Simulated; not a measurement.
# La2Co2O2P2, PBEsol with spin-orbit coupling: a self-consistent calculation at fixed positions

Program: an electronic-structure code (development build), plane waves with its own PAW datasets. The cell is a known structure type with other elements put in, then strained and with its atoms displaced. It was generated, and needn't be a real material.

## Input

Lengths are in Å, energies in eV and positions fractional. Keys for the starting density, mixing and convergence are left out.

```yaml
crystal:
  lattice:
    - [4.249415, 0.018082, -0.058732]
    - [0.018082, 4.035799, 0.067562]
    - [-0.117577, 0.135254, 7.8783]
  atoms:
    - { symbol: La, position: [0.242324, 0.267974, 0.149144] }
    - { symbol: La, position: [0.733993, 0.752821, 0.839561] }
    - { symbol: Co, position: [0.758172, 0.273987, 0.490667], spin: 3, spin_axis: [0.16113, 0.46419, -0.87096] }
    - { symbol: Co, position: [0.220391, 0.785503, 0.507325], spin: 3, spin_axis: [0.16113, 0.46419, -0.87096] }
    - { symbol: O, position: [0.741688, 0.263758, 0.988846] }
    - { symbol: O, position: [0.268594, 0.741845, 0.99157] }
    - { symbol: P, position: [0.259641, 0.245607, 0.651784] }
    - { symbol: P, position: [0.747941, 0.75133, 0.367001] }
kpoints:
  mp_grid: { grid: [4, 5, 3], shift: [0.0, 0.5, 0.5] }
magnetization:
  noncollinear: true
  spin_orbit: true
scf:
  occupations: { method: cold, width: 0.0246 }
hamiltonian:
  pseudopotentials: { kind: paw_fr }
  xc: pbesol
basis:
  ecutwfc: 420
```

## Result

- Free energy: -25130.9162 eV per cell, -3141.3645 eV per atom (its zero depends on the PAW datasets)
- Energy extrapolated to zero smearing: -25130.9161 eV per cell
- Valence electrons: 78
- k-points at the start of the run: 60
- Spin: spinor wavefunctions
- Total spin moment of the cell: about (-1.2, 0.2, -0.1) μB

Electrons near each atom are the smooth valence density's integral over a sphere (radii in Å: La 1.40, Co 1.39, O 0.95, P 1.39). The spheres may overlap, only waves up to 11 Å⁻¹ are summed, and the values aren't ionic charges. The spin moments are the program's own, under a smooth weight round each atom that overlaps its neighbours', so an atom can show some of a neighbour's spin and they needn't add up to the total.

| Atom | Electrons | Spin moment (x, y, z), μB |
|---|---|---|
| La 1 | 8.24 | 0.00, 0.00, 0.00 |
| La 2 | 8.29 | 0.00, 0.00, 0.00 |
| Co 3 | 16.85 | -0.55, 0.10, -0.05 |
| Co 4 | 16.82 | -0.60, 0.10, -0.06 |
| O 5 | 5.67 | 0.00, 0.00, 0.00 |
| O 6 | 5.67 | 0.00, 0.00, 0.00 |
| P 7 | 4.60 | -0.01, 0.00, 0.00 |
| P 8 | 4.78 | -0.02, 0.01, 0.00 |

Long-wave Fourier components of the smooth valence density, as its integral over the cell times exp(-iG·r), in electrons:

| h k l | d, Å | Re | Im |
|---|---|---|---|
| 0 0 1 | 7.872 | -15.7 | 1.22 |
| 1 0 0 | 4.248 | 1.97 | 0.27 |
| 0 1 0 | 4.034 | -0.17 | -0.13 |
| 0 0 2 | 3.936 | 32.9 | 1.50 |
| 1 0 -1 | 3.784 | -0.43 | 0.00 |
| 1 0 1 | 3.694 | -7.82 | -1.51 |
| 0 1 1 | 3.641 | -8.32 | 0.50 |
| 0 1 -1 | 3.541 | 4.12 | -1.11 |
| 1 1 0 | 2.939 | 22.5 | -3.47 |
| 1 0 -2 | 2.930 | 15.5 | 0.71 |
| 1 -1 0 | 2.911 | -21.6 | -5.15 |
| 0 1 2 | 2.866 | -6.91 | -0.38 |
| 1 0 2 | 2.846 | -10.2 | -0.61 |
| 1 -1 -1 | 2.771 | 16.3 | 6.86 |

This state isn't known to be the ground state.
